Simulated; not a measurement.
# LaBAl2Ru2, PBE: a self-consistent calculation at fixed positions

Program: an electronic-structure code (development build), plane waves with its own PAW datasets. The cell is disordered. It was generated, and needn't be a real material.

## Input

Lengths are in Å, energies in eV and positions fractional. Keys for the starting density, mixing and convergence are left out.

```yaml
crystal:
  lattice:
    - [4.645697, 0.215193, 0.009295]
    - [-0.35083, 4.425817, -0.126288]
    - [0.229573, -0.062984, 4.893082]
  atoms:
    - { symbol: La, position: [0.227911, 0.05501, 0.463377] }
    - { symbol: B, position: [0.742444, 0.238208, 0.292879] }
    - { symbol: Al, position: [0.193852, 0.377981, 0.977054] }
    - { symbol: Al, position: [0.643354, 0.653995, 0.624752] }
    - { symbol: Ru, position: [0.793873, 0.707599, 0.13655] }
    - { symbol: Ru, position: [0.71258, 0.167657, 0.835722] }
kpoints:
  mp_grid: { grid: [4, 4, 4], shift: [0.5, 0.5, 0.0] }
magnetization:
  spin_polarized: false
scf:
  occupations: { method: fermi_dirac }
  lower_state_search: "off"
hamiltonian:
  pseudopotentials: { kind: paw }
  xc: pbe
basis:
  ecutwfc: 420
```

## Result

- Free energy: -19237.8517 eV per cell, -3206.3086 eV per atom (its zero depends on the PAW datasets)
- Energy extrapolated to zero smearing: -19237.7807 eV per cell
- Valence electrons: 52
- k-points at the start of the run: 32
- Spin: not polarised

Electrons near each atom are the smooth valence density's integral over a sphere (radii in Å: La 1.40, B 1.15, Al 1.40, Ru 1.40). The spheres may overlap, only waves up to 11 Å⁻¹ are summed, and the values aren't ionic charges.

| Atom | Electrons |
|---|---|
| La 1 | 8.50 |
| B 2 | 2.72 |
| Al 3 | 2.29 |
| Al 4 | 2.52 |
| Ru 5 | 15.30 |
| Ru 6 | 15.43 |

Long-wave Fourier components of the smooth valence density, as its integral over the cell times exp(-iG·r), in electrons:

| h k l | d, Å | Re | Im |
|---|---|---|---|
| 0 0 1 | 4.889 | 8.08 | -1.04 |
| 1 0 0 | 4.643 | 0.95 | 19.9 |
| 0 1 0 | 4.435 | 7.55 | -2.95 |
| 1 0 1 | 3.448 | -0.39 | 10.4 |
| 0 1 -1 | 3.358 | -17.3 | -2.13 |
| 1 0 -1 | 3.291 | 1.57 | 19.4 |
| 1 -1 0 | 3.257 | 0.49 | -5.89 |
| 0 1 1 | 3.216 | 9.58 | 8.01 |
| 1 1 0 | 3.159 | -2.99 | 2.50 |
| 1 -1 1 | 2.796 | -7.30 | -10.7 |
| 1 1 1 | 2.654 | -7.48 | 17.0 |
| 1 1 -1 | 2.652 | 3.20 | -4.56 |
| 1 -1 -1 | 2.633 | 5.27 | 12.7 |
| 0 0 2 | 2.444 | -3.19 | 0.85 |

This state isn't known to be the ground state.
